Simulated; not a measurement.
# BaCe2BeO5, PBE: a self-consistent calculation at fixed positions

Program: an electronic-structure code (development build), plane waves with its own PAW datasets. The cell is a known structure type with other elements put in, at an estimated volume. It was generated, and needn't be a real material.

## Input

Lengths are in Å, energies in eV and positions fractional. Keys for the starting density, mixing and convergence are left out.

```yaml
crystal:
  lattice:
    - [0.0, 5.85324146, 0.0]
    - [3.82121898, 0.0, 0.0]
    - [1.91060949, 2.92662073, -5.75214854]
  atoms:
    - { symbol: Ba, position: [0.5, 0.0, 0.0] }
    - { symbol: Ce, position: [0.2027, 0.2027, 0.5946] }
    - { symbol: Ce, position: [0.7973, 0.7973, 0.4054] }
    - { symbol: Be, position: [0.0, 0.5, 0.0] }
    - { symbol: O, position: [0.3895, 0.6487, 0.7026] }
    - { symbol: O, position: [0.9079, 0.6487, 0.7026] }
    - { symbol: O, position: [0.6105, 0.3513, 0.2974] }
    - { symbol: O, position: [0.0921, 0.3513, 0.2974] }
    - { symbol: O, position: [0.0, 0.0, 0.0] }
kpoints:
  mp_grid: { grid: [4, 5, 3], shift: [0.5, 0.5, 0.0] }
magnetization:
  spin_polarized: true
scf:
  occupations: { method: fermi_dirac, width: 0.012 }
hamiltonian:
  pseudopotentials: { kind: paw }
  xc: pbe
basis:
  ecutwfc: 420
```

## Result

- Free energy: -22043.3029 eV per cell, -2449.2559 eV per atom (its zero depends on the PAW datasets)
- Energy extrapolated to zero smearing: -22043.3008 eV per cell
- Valence electrons: 66
- k-points at the start of the run: 30
- Spin: collinear
- Total spin moment of the cell: about 1.8 μB

Electrons near each atom are the smooth valence density's integral over a sphere (radii in Å: Ba 1.40, Ce 1.40, Be 1.31, O 0.95). The spheres may overlap, only waves up to 11 Å⁻¹ are summed, and the values aren't ionic charges. The spin moments are the program's own, from other spheres that don't overlap.

| Atom | Electrons | Spin moment, μB |
|---|---|---|
| Ba 1 | 7.39 | 0.04 |
| Ce 2 | 9.53 | 0.68 |
| Ce 3 | 9.53 | 0.68 |
| Be 4 | 1.80 | 0.00 |
| O 5 | 5.66 | -0.01 |
| O 6 | 5.66 | -0.01 |
| O 7 | 5.66 | -0.01 |
| O 8 | 5.66 | -0.01 |
| O 9 | 5.72 | -0.01 |

Long-wave Fourier components of the smooth valence density, as its integral over the cell times exp(-iG·r), in electrons:

| h k l | d, Å | Re | Im |
|---|---|---|---|
| 0 0 1 | 5.752 | -7.42 | 0.00 |
| 1 0 0 | 5.217 | 5.75 | 0.00 |
| 1 0 1 | 5.217 | 5.75 | 0.00 |
| 0 1 0 | 3.626 | 0.57 | 0.00 |
| 0 1 1 | 3.626 | 0.57 | 0.00 |
| 1 0 2 | 3.208 | -7.70 | 0.00 |
| 1 0 -1 | 3.208 | -7.70 | 0.00 |
| 1 1 1 | 3.200 | 9.61 | 0.00 |
| 1 -1 0 | 3.200 | 9.61 | 0.00 |
| 2 0 1 | 2.927 | -0.72 | 0.00 |
| 0 0 2 | 2.876 | -3.47 | 0.00 |
| 1 1 0 | 2.796 | -5.47 | 0.00 |
| 1 1 2 | 2.796 | -5.47 | 0.00 |
| 1 -1 1 | 2.796 | -5.47 | 0.00 |

This state isn't known to be the ground state. An open f shell has many self-consistent states, and a run often ends in a higher one.
